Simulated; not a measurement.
# SnPdSc, a composed functional: a self-consistent calculation at fixed positions

Program: an electronic-structure code (development build), plane waves with its own PAW datasets. The cell is a known structure type with other elements put in, then strained and with its atoms displaced. It was generated, and needn't be a real material.

## Input

Lengths are in Å, energies in eV and positions fractional. Keys for the starting density, mixing and convergence are left out.

```yaml
crystal:
  lattice:
    - [0.063781, 3.089779, 3.037797]
    - [3.098762, 0.017225, 3.084353]
    - [3.071107, 3.108681, 0.04488]
  atoms:
    - { symbol: Sn, position: [0.935156, 0.09022, 0.053631] }
    - { symbol: Pd, position: [0.724929, 0.74303, 0.742696] }
    - { symbol: Sc, position: [0.490539, 0.498164, 0.549951] }
kpoints:
  mp_grid: { grid: [3, 3, 3], shift: [0, 0, 0] }
magnetization:
  spin_polarized: false
scf:
  occupations: { method: fermi_dirac }
hamiltonian:
  pseudopotentials: { kind: paw }
  xc:
    exchange: hjs_pbesol
    correlation: pbesol
    exx: { coeff: 0.249, omega: 0.243 }
basis:
  ecutwfc: 420
```

## Result

The hybrid ran on the mesh above. Its free energy and density were then corrected to a 5×5×5 mesh, by adding the change that a PBEsol run showed between the two meshes.

- Free energy: -15021.2221 eV per cell, -5007.0740 eV per atom (its zero depends on the PAW datasets)
- Valence electrons: 43
- k-points at the start of the run: 14
- Spin: not polarised

Electrons near each atom are the smooth valence density's integral over a sphere (radii in Å: Sn 1.40, Pd 1.40, Sc 1.40). The spheres may overlap, only waves up to 11 Å⁻¹ are summed, and the values aren't ionic charges.

| Atom | Electrons |
|---|---|
| Sn 1 | 12.71 |
| Pd 2 | 17.90 |
| Sc 3 | 9.72 |

Long-wave Fourier components of the smooth valence density, as its integral over the cell times exp(-iG·r), in electrons:

| h k l | d, Å | Re | Im |
|---|---|---|---|
| 1 1 1 | 3.583 | 4.58 | -15.6 |
| 0 1 0 | 3.556 | 0.13 | 8.01 |
| 0 0 1 | 3.512 | 1.35 | 12.2 |
| 1 0 0 | 3.484 | -0.61 | 16.1 |
| 1 0 1 | 3.091 | 2.85 | -3.44 |
| 0 1 1 | 3.052 | -0.60 | -9.47 |
| 1 1 0 | 3.038 | 2.89 | -3.22 |
| 1 2 1 | 2.186 | 15.2 | -3.72 |
| 1 1 2 | 2.184 | 15.7 | -4.30 |
| 0 1 -1 | 2.167 | 18.1 | 0.14 |
| 2 1 1 | 2.166 | 17.7 | 1.90 |
| 1 -1 0 | 2.159 | 15.8 | 5.86 |
| 1 0 -1 | 2.121 | 16.2 | 6.30 |
| 2 1 2 | 1.869 | -1.80 | 5.62 |

This state isn't known to be the ground state.
